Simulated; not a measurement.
# NCH4, a composed functional: a self-consistent calculation at fixed positions

Program: an electronic-structure code (development build), plane waves with its own PAW datasets. The system is an isolated atom, molecule or cluster in a periodic box.

## Input

Lengths are in Å, energies in eV and positions fractional. Keys for the starting density, mixing and convergence are left out.

```yaml
crystal:
  lattice:
    - [9.072309, 0.0, 0.0]
    - [0.0, 10.182488, 0.0]
    - [0.0, 0.0, 9.615413]
  atoms:
    - { symbol: "N", position: [0.4188232, 0.431583947, 0.418657207], spin: 1.0 }
    - { symbol: C, position: [0.478595932, 0.562080452, 0.474899208] }
    - { symbol: H, position: [0.495843943, 0.363523322, 0.448468656] }
    - { symbol: H, position: [0.583192901, 0.570693122, 0.456581613] }
    - { symbol: H, position: [0.416807099, 0.636476678, 0.417755603] }
    - { symbol: H, position: [0.453245604, 0.568926893, 0.582244397] }
kpoints:
  mp_grid: { grid: [1, 1, 1], shift: [0, 0, 0] }
magnetization:
  spin_polarized: true
scf:
  occupations: { method: gaussian, width: 0.1116 }
hamiltonian:
  pseudopotentials: { kind: paw }
  xc:
    exchange: pbe
    correlation: pbe
    exx: { coeff: 0.397, omega: 0.299 }
basis:
  ecutwfc: 420
```

## Result

- Free energy: -697.0207 eV per cell, -116.1701 eV per atom (its zero depends on the PAW datasets)
- Valence electrons: 13
- k-points at the start of the run: 1
- Spin: collinear
- Total spin moment of the cell: about 1.0 μB

Electrons near each atom are the smooth valence density's integral over a sphere (radii in Å: N 1.02, C 1.06, H 0.66). The spheres may overlap, only waves up to 11 Å⁻¹ are summed, and the values aren't ionic charges. The spin moments are the program's own, from other spheres that don't overlap.

| Atom | Electrons | Spin moment, μB |
|---|---|---|
| N 1 | 4.93 | 0.25 |
| C 2 | 4.77 | -0.01 |
| H 3 | 0.97 | -0.01 |
| H 4 | 1.05 | 0.01 |
| H 5 | 0.89 | 0.00 |
| H 6 | 0.91 | 0.02 |

Long-wave Fourier components of the smooth valence density, as its integral over the cell times exp(-iG·r), in electrons:

| h k l | d, Å | Re | Im |
|---|---|---|---|
| 0 1 0 | 10.182 | -10.9 | 0.19 |
| 0 0 1 | 9.615 | -11.4 | -3.61 |
| 1 0 0 | 9.072 | -11.3 | -3.31 |
| 0 1 1 | 6.991 | 8.84 | 2.65 |
| 0 1 -1 | 6.991 | 10.3 | -3.31 |
| 1 1 0 | 6.774 | 8.92 | 2.46 |
| 1 -1 0 | 6.774 | 10.2 | 3.07 |
| 1 0 1 | 6.599 | 8.70 | 5.77 |
| 1 0 -1 | 6.599 | 11.2 | -0.27 |
| 1 1 1 | 5.538 | -6.23 | -3.96 |
| 1 1 -1 | 5.538 | -9.57 | 0.17 |
| 1 -1 1 | 5.538 | -8.47 | -5.61 |
| 1 -1 -1 | 5.538 | -9.35 | 0.21 |
| 0 2 0 | 5.091 | 6.09 | -0.28 |

This state isn't known to be the ground state.
